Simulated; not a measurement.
# HoIn5Co, PBE: a self-consistent calculation at fixed positions

Program: an electronic-structure code (development build), plane waves with its own PAW datasets. The cell is a crystal's, with a point defect. It was generated, and needn't be a real material.

## Input

Lengths are in Å, energies in eV and positions fractional. Keys for the starting density, mixing and convergence are left out.

```yaml
crystal:
  lattice:
    - [4.520754, -0.002335, 0.160217]
    - [-0.002335, 4.76415, -0.016996]
    - [0.261133, -0.027701, 7.517736]
  atoms:
    - { symbol: Ho, position: [0.051537, 0.525405, 0.326643] }
    - { symbol: In, position: [0.472131, 0.978862, 0.256396] }
    - { symbol: In, position: [0.041247, 0.42373, 0.687439] }
    - { symbol: In, position: [0.54268, 0.934148, 0.72936] }
    - { symbol: Co, position: [0.977082, 0.964259, 0.496613] }
    - { symbol: In, position: [0.414371, 0.460012, 0.004474] }
    - { symbol: In, position: [0.958171, 0.046108, 0.986066] }
kpoints:
  mp_grid: { grid: [4, 4, 3], shift: [0.5, 0.0, 0.5] }
magnetization:
  spin_polarized: false
scf:
  occupations: { method: fermi_dirac }
  lower_state_search: "off"
hamiltonian:
  pseudopotentials: { kind: paw }
  xc: pbe
basis:
  ecutwfc: 420
```

## Result

- Free energy: -44430.9438 eV per cell, -6347.2777 eV per atom (its zero depends on the PAW datasets)
- Energy extrapolated to zero smearing: -44430.5615 eV per cell
- Valence electrons: 103
- k-points at the start of the run: 24
- Spin: not polarised

Electrons near each atom are the smooth valence density's integral over a sphere (radii in Å: Ho 1.40, In 1.40, Co 1.39). The spheres may overlap, only waves up to 11 Å⁻¹ are summed, and the values aren't ionic charges.

| Atom | Electrons |
|---|---|
| Ho 1 | 19.18 |
| In 2 | 11.54 |
| In 3 | 11.56 |
| In 4 | 11.50 |
| Co 5 | 16.62 |
| In 6 | 11.57 |
| In 7 | 11.54 |

Long-wave Fourier components of the smooth valence density, as its integral over the cell times exp(-iG·r), in electrons:

| h k l | d, Å | Re | Im |
|---|---|---|---|
| 0 0 1 | 7.504 | -8.18 | -6.00 |
| 0 1 0 | 4.764 | 7.98 | 1.42 |
| 1 0 0 | 4.513 | 21.9 | -7.45 |
| 0 1 -1 | 4.035 | -9.08 | -14.5 |
| 0 1 1 | 4.009 | -1.10 | -1.93 |
| 1 0 1 | 3.993 | -28.9 | -5.57 |
| 1 0 -1 | 3.753 | -15.0 | 2.74 |
| 0 0 2 | 3.752 | -0.99 | 6.44 |
| 1 -1 0 | 3.277 | -6.75 | 18.2 |
| 1 1 0 | 3.275 | -10.3 | 11.6 |
| 1 -1 1 | 3.067 | 2.57 | 12.3 |
| 1 1 1 | 3.054 | 17.2 | 2.46 |
| 1 0 2 | 2.990 | 17.3 | 12.0 |
| 0 1 -2 | 2.958 | 13.7 | 1.28 |

This state isn't known to be the ground state.
